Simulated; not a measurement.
# Th4Co4, PBE: a self-consistent calculation at fixed positions

Program: an electronic-structure code (development build), plane waves with its own PAW datasets. The cell is disordered. It was generated, and needn't be a real material.

## Input

Lengths are in Å, energies in eV and positions fractional. Keys for the starting density, mixing and convergence are left out.

```yaml
crystal:
  lattice:
    - [5.274383, 0.726587, -0.791448]
    - [-0.200569, 6.65465, 0.378153]
    - [-0.454881, 0.30457, 5.50822]
  atoms:
    - { symbol: Th, position: [0.430895, 0.510709, 0.538197] }
    - { symbol: Th, position: [0.682701, 0.056752, 0.84335] }
    - { symbol: Th, position: [0.191902, 0.122546, 0.263233] }
    - { symbol: Th, position: [0.856016, 0.575983, 0.150615] }
    - { symbol: Co, position: [0.346847, 0.760908, 0.904855] }
    - { symbol: Co, position: [0.701933, 0.210404, 0.345576] }
    - { symbol: Co, position: [0.977644, 0.630155, 0.68228] }
    - { symbol: Co, position: [0.653132, 0.862805, 0.409839] }
kpoints:
  mp_grid: { grid: [4, 3, 4], shift: [0.0, 0.5, 0.0] }
magnetization:
  spin_polarized: false
scf:
  occupations: { method: fermi_dirac }
  lower_state_search: "off"
hamiltonian:
  pseudopotentials: { kind: paw }
  xc: pbe
basis:
  ecutwfc: 420
```

## Result

- Free energy: -73437.1137 eV per cell, -9179.6392 eV per atom (its zero depends on the PAW datasets)
- Energy extrapolated to zero smearing: -73436.9233 eV per cell
- Valence electrons: 116
- k-points at the start of the run: 26
- Spin: not polarised

Electrons near each atom are the smooth valence density's integral over a sphere (radii in Å: Th 1.40, Co 1.39). The spheres may overlap, only waves up to 11 Å⁻¹ are summed, and the values aren't ionic charges.

| Atom | Electrons |
|---|---|
| Th 1 | 8.69 |
| Th 2 | 8.65 |
| Th 3 | 8.64 |
| Th 4 | 8.72 |
| Co 5 | 16.50 |
| Co 6 | 16.90 |
| Co 7 | 16.66 |
| Co 8 | 16.84 |

Long-wave Fourier components of the smooth valence density, as its integral over the cell times exp(-iG·r), in electrons:

| h k l | d, Å | Re | Im |
|---|---|---|---|
| 0 1 0 | 6.572 | 2.28 | 19.3 |
| 0 0 1 | 5.348 | -14.7 | -4.30 |
| 1 0 0 | 5.210 | -9.68 | 19.5 |
| 0 1 1 | 4.463 | -23.1 | -6.03 |
| 1 1 0 | 4.358 | -5.07 | 9.24 |
| 1 0 -1 | 4.261 | -13.4 | -26.3 |
| 0 1 -1 | 3.892 | 23.6 | 19.4 |
| 1 -1 0 | 3.854 | -25.6 | 7.47 |
| 1 -1 -1 | 3.588 | -11.7 | 6.74 |
| 1 1 -1 | 3.562 | 18.1 | -16.3 |
| 1 0 1 | 3.361 | 18.0 | -10.9 |
| 0 2 0 | 3.286 | -16.9 | -16.3 |
| 1 1 1 | 3.220 | 5.16 | -15.1 |
| 0 2 1 | 2.992 | 5.32 | 0.96 |

This state isn't known to be the ground state.
